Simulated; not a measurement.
# La2Sb2B2, r2SCAN: a self-consistent calculation at fixed positions

Program: an electronic-structure code (development build), plane waves with its own PAW datasets. The cell is a known structure type with other elements put in, at an estimated volume, with no exact symmetry. It was generated, and needn't be a real material.

## Input

Lengths are in Å, energies in eV and positions fractional. Keys for the starting density, mixing and convergence are left out.

```yaml
crystal:
  lattice:
    - [3.90384671, 0.0246966, -0.0388324]
    - [0.0246966, 4.04326619, 0.042226]
    - [-0.07915134, 0.08606926, 8.0358401]
  atoms:
    - { symbol: La, position: [0.014178, 0.490831, 0.287042] }
    - { symbol: La, position: [0.474428, 0.013719, 0.705854] }
    - { symbol: Sb, position: [0.968468, 0.990811, 0.002818] }
    - { symbol: Sb, position: [0.550175, 0.501932, 0.988413] }
    - { symbol: B, position: [0.005436, 0.499181, 0.656104] }
    - { symbol: B, position: [0.493465, 0.956716, 0.357631] }
kpoints:
  mp_grid: { grid: [5, 5, 3], shift: [0.0, 0.5, 0.0] }
magnetization:
  spin_polarized: false
scf:
  occupations: { method: fermi_dirac, width: 0.0486 }
  lower_state_search: "off"
hamiltonian:
  pseudopotentials: { kind: paw }
  xc: r2scan
basis:
  ecutwfc: 500
```

## Result

- Free energy: -25836.9346 eV per cell, -4306.1558 eV per atom (its zero depends on the PAW datasets)
- Energy extrapolated to zero smearing: -25836.9115 eV per cell
- Valence electrons: 58
- k-points at the start of the run: 38
- Spin: not polarised

Electrons near each atom are the smooth valence density's integral over a sphere (radii in Å: La 1.40, Sb 1.40, B 1.15). The spheres may overlap, only waves up to 11 Å⁻¹ are summed, and the values aren't ionic charges.

| Atom | Electrons |
|---|---|
| La 1 | 8.37 |
| La 2 | 8.39 |
| Sb 3 | 13.53 |
| Sb 4 | 13.53 |
| B 5 | 2.31 |
| B 6 | 2.31 |

Long-wave Fourier components of the smooth valence density, as its integral over the cell times exp(-iG·r), in electrons:

| h k l | d, Å | Re | Im |
|---|---|---|---|
| 0 0 1 | 8.033 | 19.5 | 0.79 |
| 0 1 0 | 4.042 | -0.07 | 0.43 |
| 0 0 2 | 4.017 | 9.86 | 0.81 |
| 1 0 0 | 3.903 | 0.35 | 3.82 |
| 0 1 1 | 3.642 | 0.23 | 7.31 |
| 0 1 -1 | 3.580 | -0.83 | -5.92 |
| 1 0 -1 | 3.538 | 0.49 | 13.6 |
| 1 0 1 | 3.483 | 0.80 | -2.46 |
| 0 1 2 | 2.880 | 0.04 | -1.81 |
| 1 0 -2 | 2.828 | 0.41 | 5.35 |
| 1 1 0 | 2.826 | 6.97 | -1.07 |
| 0 1 -2 | 2.819 | 0.82 | 3.68 |
| 1 -1 0 | 2.790 | 7.37 | -1.35 |
| 1 0 2 | 2.772 | -0.48 | 4.58 |

This state isn't known to be the ground state.
